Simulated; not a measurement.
# GeCu2Se4Cd, PBE: a self-consistent calculation at fixed positions

Program: an electronic-structure code (development build), plane waves with its own PAW datasets. The cell is strained, with displaced atoms. It was generated, and needn't be a real material.

## Input

Lengths are in Å, energies in eV and positions fractional. Keys for the starting density, mixing and convergence are left out.

```yaml
crystal:
  lattice:
    - [-0.001091, 5.914622, 0.009045]
    - [5.821646, -0.001091, -0.018124]
    - [2.927703, 2.948069, -5.658865]
  atoms:
    - { symbol: Ge, position: [0.404999, 0.469395, 0.037357] }
    - { symbol: Cu, position: [0.25215, 0.746597, 0.463387] }
    - { symbol: Cu, position: [0.744001, 0.238982, 0.469175] }
    - { symbol: Se, position: [0.344567, 0.377721, 0.795115] }
    - { symbol: Se, position: [0.649314, 0.213868, 0.235937] }
    - { symbol: Se, position: [0.8718, 0.875217, 0.625976] }
    - { symbol: Se, position: [0.113037, 0.578405, 0.291067] }
    - { symbol: Cd, position: [0.959804, 0.036872, 0.978624] }
kpoints:
  mp_grid: { grid: [4, 4, 3], shift: [0.0, 0.0, 0.5] }
magnetization:
  spin_polarized: false
scf:
  occupations: { method: fermi_dirac }
  lower_state_search: "off"
hamiltonian:
  pseudopotentials: { kind: paw }
  xc: pbe
basis:
  ecutwfc: 420
```

## Result

- Free energy: -47675.1192 eV per cell, -5959.3899 eV per atom (its zero depends on the PAW datasets)
- Energy extrapolated to zero smearing: -47675.1125 eV per cell
- Valence electrons: 136
- k-points at the start of the run: 26
- Spin: not polarised

Electrons near each atom are the smooth valence density's integral over a sphere (radii in Å: Ge 1.40, Cu 1.40, Se 1.40, Cd 1.40). The spheres may overlap, only waves up to 11 Å⁻¹ are summed, and the values aren't ionic charges.

| Atom | Electrons |
|---|---|
| Ge 1 | 13.25 |
| Cu 2 | 18.52 |
| Cu 3 | 19.10 |
| Se 4 | 15.27 |
| Se 5 | 15.44 |
| Se 6 | 15.02 |
| Se 7 | 15.27 |
| Cd 8 | 18.70 |

Long-wave Fourier components of the smooth valence density, as its integral over the cell times exp(-iG·r), in electrons:

| h k l | d, Å | Re | Im |
|---|---|---|---|
| 0 0 1 | 5.654 | -13.2 | -11.9 |
| 1 0 0 | 5.248 | 10.0 | -1.78 |
| 1 0 1 | 5.234 | -1.12 | -7.24 |
| 0 1 1 | 5.189 | -6.31 | -7.53 |
| 0 1 0 | 5.163 | -3.43 | -12.9 |
| 1 -1 0 | 4.150 | -7.27 | 13.5 |
| 1 1 1 | 4.148 | -4.87 | -14.3 |
| 1 -1 -1 | 3.356 | 52.8 | -37.9 |
| 1 1 2 | 3.348 | 49.8 | -10.9 |
| 1 1 0 | 3.341 | 53.0 | 51.9 |
| 1 -1 1 | 3.335 | 43.9 | 55.6 |
| 1 0 -1 | 3.183 | -6.66 | -9.44 |
| 1 0 2 | 3.174 | 25.3 | 5.13 |
| 0 1 2 | 3.173 | 24.7 | -2.04 |

This state isn't known to be the ground state.
